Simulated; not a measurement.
# CuCON4H12, r2SCAN: a self-consistent calculation at fixed positions

Program: an electronic-structure code (development build), plane waves with its own PAW datasets. The system is an isolated atom, molecule or cluster in a periodic box.

## Input

Lengths are in Å, energies in eV and positions fractional. Keys for the starting density, mixing and convergence are left out.

```yaml
crystal:
  lattice:
    - [15.969168, 0.0, 0.0]
    - [0.0, 15.969168, 0.0]
    - [0.0, 0.0, 15.969168]
  atoms:
    - { symbol: Cu, position: [0.5, 0.5, 0.5], spin: 0.07 }
    - { symbol: C, position: [0.63483227, 0.5, 0.5] }
    - { symbol: O, position: [0.706846042, 0.5, 0.5] }
    - { symbol: "N", position: [0.442327451, 0.599891785, 0.5] }
    - { symbol: H, position: [0.430830296, 0.619805442, 0.559590541] }
    - { symbol: H, position: [0.475523202, 0.645608903, 0.470204729] }
    - { symbol: H, position: [0.38613739, 0.59400198, 0.470204729] }
    - { symbol: "N", position: [0.442327451, 0.400108215, 0.5] }
    - { symbol: H, position: [0.430830296, 0.380194558, 0.559590541] }
    - { symbol: H, position: [0.38613739, 0.40599802, 0.470204729] }
    - { symbol: H, position: [0.475523202, 0.354391097, 0.470204729] }
    - { symbol: "N", position: [0.5, 0.5, 0.615345098] }
    - { symbol: H, position: [0.5, 0.559590541, 0.638339408] }
    - { symbol: H, position: [0.448393077, 0.470204729, 0.638339408] }
    - { symbol: H, position: [0.551606923, 0.470204729, 0.638339408] }
    - { symbol: "N", position: [0.5, 0.5, 0.384654902] }
    - { symbol: H, position: [0.5, 0.559590541, 0.361660592] }
    - { symbol: H, position: [0.551606923, 0.470204729, 0.361660592] }
    - { symbol: H, position: [0.448393077, 0.470204729, 0.361660592] }
kpoints:
  mp_grid: { grid: [1, 1, 1], shift: [0.0, 0.0, 0.0] }
magnetization:
  spin_polarized: true
scf:
  occupations: { method: gaussian, width: 0.1113 }
  lower_state_search: "off"
hamiltonian:
  pseudopotentials: { kind: paw }
  xc: r2scan
basis:
  ecutwfc: 500
```

## Result

- Free energy: -9179.4780 eV per cell, -483.1304 eV per atom (its zero depends on the PAW datasets)
- Valence electrons: 61
- Spin: collinear
- Total spin moment of the cell: about -1.0 μB

Electrons near each atom are the smooth valence density's integral over a sphere (radii in Å: Cu 1.40, C 1.06, O 0.95, N 1.02, H 0.66). The spheres may overlap, only waves up to 11 Å⁻¹ are summed, and the values aren't ionic charges. The spin moments are the program's own, from other spheres that don't overlap.

| Atom | Electrons | Spin moment, μB |
|---|---|---|
| Cu 1 | 20.32 | 0.03 |
| C 2 | 4.74 | -0.02 |
| O 3 | 5.99 | -0.02 |
| N 4 | 5.60 | -0.01 |
| H 5 | 0.96 | 0.00 |
| H 6 | 0.96 | 0.00 |
| H 7 | 0.96 | 0.00 |
| N 8 | 5.59 | -0.01 |
| H 9 | 0.96 | 0.00 |
| H 10 | 0.96 | 0.00 |
| H 11 | 0.96 | 0.00 |
| N 12 | 5.60 | -0.01 |
| H 13 | 0.96 | 0.00 |
| H 14 | 0.96 | 0.00 |
| H 15 | 0.96 | 0.00 |
| N 16 | 5.60 | -0.01 |
| H 17 | 0.96 | 0.00 |
| H 18 | 0.96 | 0.00 |
| H 19 | 0.96 | 0.00 |

Long-wave Fourier components of the smooth valence density, as its integral over the cell times exp(-iG·r), in electrons:

| h k l | d, Å | Re | Im |
|---|---|---|---|
| 0 0 1 | 15.969 | -55.3 | -0.03 |
| 0 1 0 | 15.969 | -56.4 | -0.03 |
| 1 0 0 | 15.969 | -52.7 | 2.70 |
| 0 1 1 | 11.292 | 51.0 | 0.04 |
| 0 1 -1 | 11.292 | 51.0 | 0.00 |
| 1 0 1 | 11.292 | 47.3 | -2.81 |
| 1 0 -1 | 11.292 | 47.4 | -2.80 |
| 1 1 0 | 11.292 | 48.6 | -3.92 |
| 1 -1 0 | 11.292 | 48.6 | -3.90 |
| 1 1 1 | 9.220 | -43.5 | 3.98 |
| 1 1 -1 | 9.220 | -43.5 | 3.95 |
| 1 -1 1 | 9.220 | -43.5 | 3.96 |
| 1 -1 -1 | 9.220 | -43.6 | 3.94 |
| 0 0 2 | 7.985 | 42.1 | 0.10 |

This state isn't known to be the ground state.
